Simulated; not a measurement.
# CoAlF5, PBE with spin-orbit coupling: a self-consistent calculation at fixed positions

Program: an electronic-structure code (development build), plane waves with its own PAW datasets. The cell is a known structure type with other elements put in, at an estimated volume. It was generated, and needn't be a real material.

## Input

Lengths are in Å, energies in eV and positions fractional. Keys for the starting density, mixing and convergence are left out.

```yaml
crystal:
  lattice:
    - [0.0, 0.0, 3.493017]
    - [3.582733, -3.01831, 1.746509]
    - [3.582733, 3.01831, -1.746509]
  atoms:
    - { symbol: Co, position: [0.0, 0.0, 0.0], spin: 3, spin_axis: [0.7166, 0.6037, -0.34933] }
    - { symbol: Al, position: [0.0, 0.5, 0.5] }
    - { symbol: F, position: [0.0, 0.74, 0.74] }
    - { symbol: F, position: [0.0, 0.26, 0.26] }
    - { symbol: F, position: [0.5, 0.5, 0.5] }
    - { symbol: F, position: [0.71, 0.79, 0.21] }
    - { symbol: F, position: [0.29, 0.21, 0.79] }
kpoints:
  mp_grid: { grid: [6, 4, 4], shift: [0.5, 0.0, 0.0] }
magnetization:
  noncollinear: true
  spin_orbit: true
scf:
  occupations: { method: fermi_dirac, width: 0.1268 }
hamiltonian:
  pseudopotentials: { kind: paw_fr }
  xc: pbe
basis:
  ecutwfc: 420
```

## Result

- Free energy: -9710.3921 eV per cell, -1387.1989 eV per atom (its zero depends on the PAW datasets)
- Energy extrapolated to zero smearing: -9710.3493 eV per cell
- Valence electrons: 55
- k-points at the start of the run: 48
- Spin: spinor wavefunctions
- Total spin moment of the cell: about (3.0, 0.0, 0.0) μB

Electrons near each atom are the smooth valence density's integral over a sphere (radii in Å: Co 1.39, Al 1.40, F 0.96). The spheres may overlap, only waves up to 11 Å⁻¹ are summed, and the values aren't ionic charges. The spin moments are the program's own, under a smooth weight round each atom that overlaps its neighbours', so an atom can show some of a neighbour's spin and they needn't add up to the total.

| Atom | Electrons | Spin moment (x, y, z), μB |
|---|---|---|
| Co 1 | 16.59 | 2.59, 0.03, -0.01 |
| Al 2 | 5.98 | 0.03, 0.00, 0.00 |
| F 3 | 6.83 | 0.21, 0.00, 0.00 |
| F 4 | 6.83 | 0.21, 0.00, 0.00 |
| F 5 | 6.87 | 0.01, 0.00, 0.00 |
| F 6 | 6.80 | 0.16, 0.00, 0.00 |
| F 7 | 6.80 | 0.16, 0.00, 0.00 |

Long-wave Fourier components of the smooth valence density, as its integral over the cell times exp(-iG·r), in electrons:

| h k l | d, Å | Re | Im |
|---|---|---|---|
| 0 0 1 | 4.617 | 9.18 | 0.00 |
| 0 1 0 | 4.617 | 9.18 | 0.00 |
| 0 1 1 | 3.583 | 20.0 | 0.00 |
| 1 0 -1 | 3.140 | 5.83 | 0.00 |
| 1 1 0 | 3.140 | 5.83 | 0.00 |
| 1 1 -1 | 3.023 | 15.6 | 0.00 |
| 1 0 0 | 3.023 | 15.6 | 0.00 |
| 0 1 -1 | 3.018 | 19.7 | 0.00 |
| 1 0 -2 | 2.311 | -5.26 | 0.00 |
| 1 2 0 | 2.311 | -5.26 | 0.00 |
| 1 1 1 | 2.311 | -5.26 | 0.00 |
| 1 -1 -1 | 2.311 | -5.26 | 0.00 |
| 0 0 2 | 2.308 | -1.83 | 0.00 |
| 0 2 0 | 2.308 | -1.83 | 0.00 |

This state isn't known to be the ground state.
